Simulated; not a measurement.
# Ho2B12, PBE: a self-consistent calculation at fixed positions

Program: an electronic-structure code (development build), plane waves with its own PAW datasets. The cell is a known structure type with other elements put in, then strained and with its atoms displaced. It was generated, and needn't be a real material.

## Input

Lengths are in Å, energies in eV and positions fractional. Keys for the starting density, mixing and convergence are left out.

```yaml
crystal:
  lattice:
    - [4.132275, 0.014676, -4.125629]
    - [-0.036909, 4.110206, -0.051585]
    - [4.11533, -0.088494, 4.108684]
  atoms:
    - { symbol: Ho, position: [0.992938, 0.017349, 0.001561], spin: 4.0 }
    - { symbol: Ho, position: [0.515681, 0.968823, 0.469581], spin: 4.0 }
    - { symbol: B, position: [0.154293, 0.478498, 0.371487] }
    - { symbol: B, position: [0.627084, 0.459533, 0.851741] }
    - { symbol: B, position: [0.376398, 0.465002, 0.187383] }
    - { symbol: B, position: [0.86786, 0.464599, 0.662705] }
    - { symbol: B, position: [0.313176, 0.527426, 0.877819] }
    - { symbol: B, position: [0.859309, 0.49389, 0.369158] }
    - { symbol: B, position: [0.159545, 0.494019, 0.617213] }
    - { symbol: B, position: [0.653329, 0.507625, 0.135469] }
    - { symbol: B, position: [0.008331, 0.197119, 0.490694] }
    - { symbol: B, position: [0.509054, 0.191569, 0.006985] }
    - { symbol: B, position: [0.99917, 0.771734, 0.497461] }
    - { symbol: B, position: [0.521639, 0.823362, 0.966204] }
kpoints:
  mp_grid: { grid: [3, 5, 3], shift: [0.0, 0.5, 0.0] }
magnetization:
  spin_polarized: true
scf:
  occupations: { method: fermi_dirac, width: 0.1337 }
hamiltonian:
  pseudopotentials: { kind: paw }
  xc: pbe
basis:
  ecutwfc: 420
```

## Result

- Free energy: -24512.1608 eV per cell, -1750.8686 eV per atom (its zero depends on the PAW datasets)
- Energy extrapolated to zero smearing: -24511.9800 eV per cell
- Valence electrons: 78
- k-points at the start of the run: 23
- Spin: collinear
- Total spin moment of the cell: about 6.8 μB

Electrons near each atom are the smooth valence density's integral over a sphere (radii in Å: Ho 1.40, B 1.15). The spheres may overlap, only waves up to 11 Å⁻¹ are summed, and the values aren't ionic charges. The spin moments are the program's own, from other spheres that don't overlap.

| Atom | Electrons | Spin moment, μB |
|---|---|---|
| Ho 1 | 18.81 | 3.41 |
| Ho 2 | 18.83 | 3.39 |
| B 3 | 4.17 | 0.00 |
| B 4 | 3.64 | 0.00 |
| B 5 | 3.48 | 0.00 |
| B 6 | 3.56 | 0.00 |
| B 7 | 3.19 | 0.00 |
| B 8 | 3.77 | 0.00 |
| B 9 | 4.04 | 0.00 |
| B 10 | 3.64 | 0.00 |
| B 11 | 3.85 | 0.00 |
| B 12 | 3.87 | 0.00 |
| B 13 | 3.82 | 0.00 |
| B 14 | 3.50 | 0.00 |

Long-wave Fourier components of the smooth valence density, as the integral over the cell of the density times exp(-iG·r), in electrons:

| h k l | d, Å | Re | Im |
|---|---|---|---|
| 1 0 0 | 5.839 | 0.24 | 2.36 |
| 0 0 1 | 5.813 | -0.44 | -3.69 |
| 1 0 1 | 4.123 | 17.9 | 3.41 |
| 1 0 -1 | 4.116 | 17.6 | -2.75 |
| 0 1 0 | 4.109 | 18.3 | -0.02 |
| 0 1 -1 | 3.405 | 1.54 | -1.79 |
| 1 1 0 | 3.368 | -0.58 | -1.70 |
| 1 -1 0 | 3.352 | -0.43 | 6.88 |
| 0 1 1 | 3.308 | 1.72 | -6.72 |
| 1 1 -1 | 2.945 | 28.7 | -2.26 |
| 1 -1 1 | 2.937 | 28.1 | -1.74 |
| 2 0 0 | 2.920 | 28.8 | -2.30 |
| 0 0 2 | 2.907 | 28.8 | 5.90 |
| 1 1 1 | 2.885 | 28.5 | 3.04 |

This state isn't known to be the ground state. An open f shell has many self-consistent states, and a run often ends in a higher one.
